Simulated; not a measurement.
# Co2Se2, PBE0: a self-consistent calculation at fixed positions

Program: an electronic-structure code (development build), plane waves with its own PAW datasets. The cell is strained, with displaced atoms. It was generated, and needn't be a real material.

## Input

Lengths are in Å, energies in eV and positions fractional. Keys for the starting density, mixing and convergence are left out.

```yaml
crystal:
  lattice:
    - [1.829733, 3.179816, -0.008257]
    - [-1.819732, 3.174042, -0.016145]
    - [0.01152, -0.020576, 5.343567]
  atoms:
    - { symbol: Co, position: [0.02804, 0.956224, 0.019619] }
    - { symbol: Co, position: [0.003441, 0.035914, 0.501332] }
    - { symbol: Se, position: [0.367996, 0.317085, 0.272008] }
    - { symbol: Se, position: [0.653083, 0.715865, 0.77454] }
kpoints:
  mp_grid: { grid: [4, 4, 2], shift: [0, 0, 0] }
magnetization:
  spin_polarized: false
scf:
  occupations: { method: fermi_dirac }
hamiltonian:
  pseudopotentials: { kind: paw }
  xc: pbe0
basis:
  ecutwfc: 420
```

## Result

The hybrid ran on the mesh above. Its free energy and density were then corrected to a 6×6×4 mesh, by adding the change that a PBE run showed between the two meshes.

- Free energy: -21189.1362 eV per cell, -5297.2841 eV per atom (its zero depends on the PAW datasets)
- Valence electrons: 66
- k-points at the start of the run: 20
- Spin: not polarised

Electrons near each atom are the smooth valence density's integral over a sphere (radii in Å: Co 1.39, Se 1.40). The spheres may overlap, only waves up to 11 Å⁻¹ are summed, and the values aren't ionic charges.

| Atom | Electrons |
|---|---|
| Co 1 | 16.81 |
| Co 2 | 16.78 |
| Se 3 | 15.22 |
| Se 4 | 15.17 |

Long-wave Fourier components of the smooth valence density, as the integral over the cell of the density times exp(-iG·r), in electrons:

| h k l | d, Å | Re | Im |
|---|---|---|---|
| 0 0 1 | 5.343 | 0.11 | -1.78 |
| 1 1 0 | 3.177 | 13.4 | 0.19 |
| 1 0 0 | 3.169 | 11.7 | -1.63 |
| 0 1 0 | 3.160 | 18.1 | 1.36 |
| 1 1 -1 | 2.740 | -17.1 | 5.95 |
| 0 1 -1 | 2.729 | 18.6 | 8.13 |
| 1 0 -1 | 2.726 | 15.7 | 0.78 |
| 1 0 1 | 2.726 | -16.1 | 0.15 |
| 1 1 1 | 2.721 | 16.5 | -2.50 |
| 0 1 1 | 2.711 | -18.5 | 9.37 |
| 0 0 2 | 2.672 | 4.20 | 2.71 |
| 1 1 -2 | 2.053 | 27.2 | 2.11 |
| 0 1 -2 | 2.048 | 23.2 | 3.82 |
| 1 0 -2 | 2.043 | 29.3 | 2.87 |

This state isn't known to be the ground state. Spin polarisation was switched off, and a magnetic state may lie much lower.
